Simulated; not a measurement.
# Ag5Sr2LaS6, r2SCAN: a self-consistent calculation at fixed positions

Program: an electronic-structure code (development build), plane waves with its own PAW datasets. The cell is a known structure type with other elements put in, at an estimated volume. It was generated, and needn't be a real material.

## Input

Lengths are in Å, energies in eV and positions fractional. Keys for the starting density, mixing and convergence are left out.

```yaml
crystal:
  lattice:
    - [0.0, 4.141865, 0.0]
    - [6.811209, -2.070933, 0.0]
    - [0.920857, 0.0, -10.94329]
  atoms:
    - { symbol: Ag, position: [0.01946, 0.03892, 0.7454] }
    - { symbol: Ag, position: [0.98054, 0.96108, 0.2546] }
    - { symbol: Ag, position: [0.0, 0.0, 0.0] }
    - { symbol: Sr, position: [0.25106, 0.50212, 0.29239] }
    - { symbol: Sr, position: [0.74894, 0.49788, 0.70761] }
    - { symbol: La, position: [0.5, 0.0, 0.5] }
    - { symbol: S, position: [0.157, 0.314, 0.8984] }
    - { symbol: S, position: [0.843, 0.686, 0.1016] }
    - { symbol: S, position: [0.1336, 0.2672, 0.5515] }
    - { symbol: S, position: [0.8664, 0.7328, 0.4485] }
    - { symbol: Ag, position: [0.3505, 0.701, 0.96514] }
    - { symbol: Ag, position: [0.6495, 0.299, 0.03486] }
    - { symbol: S, position: [0.4136, 0.8272, 0.7437] }
    - { symbol: S, position: [0.5864, 0.1728, 0.2563] }
kpoints:
  mp_grid: { grid: [5, 3, 2], shift: [0.5, 0.5, 0.5] }
magnetization:
  spin_polarized: false
scf:
  occupations: { method: fermi_dirac }
  lower_state_search: "off"
hamiltonian:
  pseudopotentials: { kind: paw }
  xc: r2scan
basis:
  ecutwfc: 500
```

## Result

- Free energy: -56846.3877 eV per cell, -4060.4563 eV per atom (its zero depends on the PAW datasets)
- Energy extrapolated to zero smearing: -56846.3877 eV per cell
- Valence electrons: 162
- k-points at the start of the run: 15
- Spin: not polarised

Electrons near each atom are the smooth valence density's integral over a sphere (radii in Å: Ag 1.40, Sr 1.40, La 1.40, S 1.32). The spheres may overlap, only waves up to 11 Å⁻¹ are summed, and the values aren't ionic charges.

| Atom | Electrons |
|---|---|
| Ag 1 | 18.17 |
| Ag 2 | 18.17 |
| Ag 3 | 18.28 |
| Sr 4 | 7.97 |
| Sr 5 | 7.97 |
| La 6 | 8.23 |
| S 7 | 5.49 |
| S 8 | 5.49 |
| S 9 | 5.43 |
| S 10 | 5.43 |
| Ag 11 | 18.09 |
| Ag 12 | 18.09 |
| S 13 | 5.45 |
| S 14 | 5.45 |

Long-wave Fourier components of the smooth valence density, as its integral over the cell times exp(-iG·r), in electrons:

| h k l | d, Å | Re | Im |
|---|---|---|---|
| 0 0 1 | 10.943 | 36.1 | 0.00 |
| 0 1 0 | 6.787 | 32.5 | 0.00 |
| 0 1 1 | 5.998 | 0.81 | 0.00 |
| 0 1 -1 | 5.563 | -1.30 | 0.00 |
| 0 0 2 | 5.472 | 9.33 | 0.00 |
| 0 1 2 | 4.446 | -21.0 | 0.00 |
| 0 1 -2 | 4.095 | -1.06 | 0.00 |
| 1 0 0 | 3.962 | 23.6 | 0.00 |
| 1 -1 0 | 3.962 | 23.6 | 0.00 |
| 1 0 1 | 3.755 | 7.84 | 0.00 |
| 1 -1 -1 | 3.755 | 7.84 | 0.00 |
| 1 0 -1 | 3.696 | -5.43 | 0.00 |
| 1 -1 1 | 3.696 | -5.43 | 0.00 |
| 0 0 3 | 3.648 | 36.5 | 0.00 |

This state isn't known to be the ground state.
